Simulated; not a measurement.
# Au2TbIn, r2SCAN: a self-consistent calculation at fixed positions

Program: an electronic-structure code (development build), plane waves with its own PAW datasets. The cell is a crystal's, with a point defect. It was generated, and needn't be a real material.

## Input

Lengths are in Å, energies in eV and positions fractional. Keys for the starting density, mixing and convergence are left out.

```yaml
crystal:
  lattice:
    - [-0.047227, 3.443535, 3.495098]
    - [3.449881, -0.038846, 3.486717]
    - [3.417872, 3.403144, -0.006836]
  atoms:
    - { symbol: Au, position: [0.240857, 0.220989, 0.299955] }
    - { symbol: Au, position: [0.752265, 0.741785, 0.795629] }
    - { symbol: Tb, position: [0.492026, 0.526155, 0.512301], spin: 6.0 }
    - { symbol: In, position: [0.986762, 0.985708, 0.001531] }
kpoints:
  mp_grid: { grid: [5, 5, 5], shift: [0.0, 0.0, 0.5] }
magnetization:
  spin_polarized: true
scf:
  occupations: { method: fermi_dirac }
hamiltonian:
  pseudopotentials: { kind: paw }
  xc: r2scan
basis:
  ecutwfc: 500
```

## Result

- Free energy: -41898.5365 eV per cell, -10474.6341 eV per atom (its zero depends on the PAW datasets)
- Energy extrapolated to zero smearing: -41898.5023 eV per cell
- Valence electrons: 70
- k-points at the start of the run: 63
- Spin: collinear
- Total spin moment of the cell: about 6.1 μB

Electrons near each atom are the smooth valence density's integral over a sphere (radii in Å: Au 1.40, Tb 1.40, In 1.40). The spheres may overlap, only waves up to 11 Å⁻¹ are summed, and the values aren't ionic charges. The spin moments are the program's own, from other spheres that don't overlap.

| Atom | Electrons | Spin moment, μB |
|---|---|---|
| Au 1 | 17.96 | -0.01 |
| Au 2 | 17.97 | -0.01 |
| Tb 3 | 16.78 | 5.97 |
| In 4 | 11.51 | -0.01 |

Long-wave Fourier components of the smooth valence density, as the integral over the cell of the density times exp(-iG·r), in electrons:

| h k l | d, Å | Re | Im |
|---|---|---|---|
| 1 0 0 | 4.038 | -3.52 | 0.10 |
| 0 1 0 | 4.025 | -2.51 | 3.35 |
| 0 0 1 | 3.975 | -4.84 | 1.07 |
| 1 1 1 | 3.964 | -6.84 | 4.54 |
| 1 1 0 | 3.494 | -4.99 | -3.66 |
| 0 1 1 | 3.457 | -5.05 | 2.42 |
| 1 0 1 | 3.442 | -4.11 | 7.52 |
| 1 -1 0 | 2.468 | 34.6 | 0.17 |
| 1 0 -1 | 2.463 | 33.8 | 7.84 |
| 2 1 1 | 2.453 | 34.1 | -2.49 |
| 1 2 1 | 2.452 | 33.7 | -2.63 |
| 0 1 -1 | 2.452 | 32.9 | 7.47 |
| 1 1 2 | 2.412 | 31.6 | -9.86 |
| 2 1 0 | 2.109 | -5.27 | 1.50 |

This state isn't known to be the ground state. An open f shell has many self-consistent states, and a run often ends in a higher one.
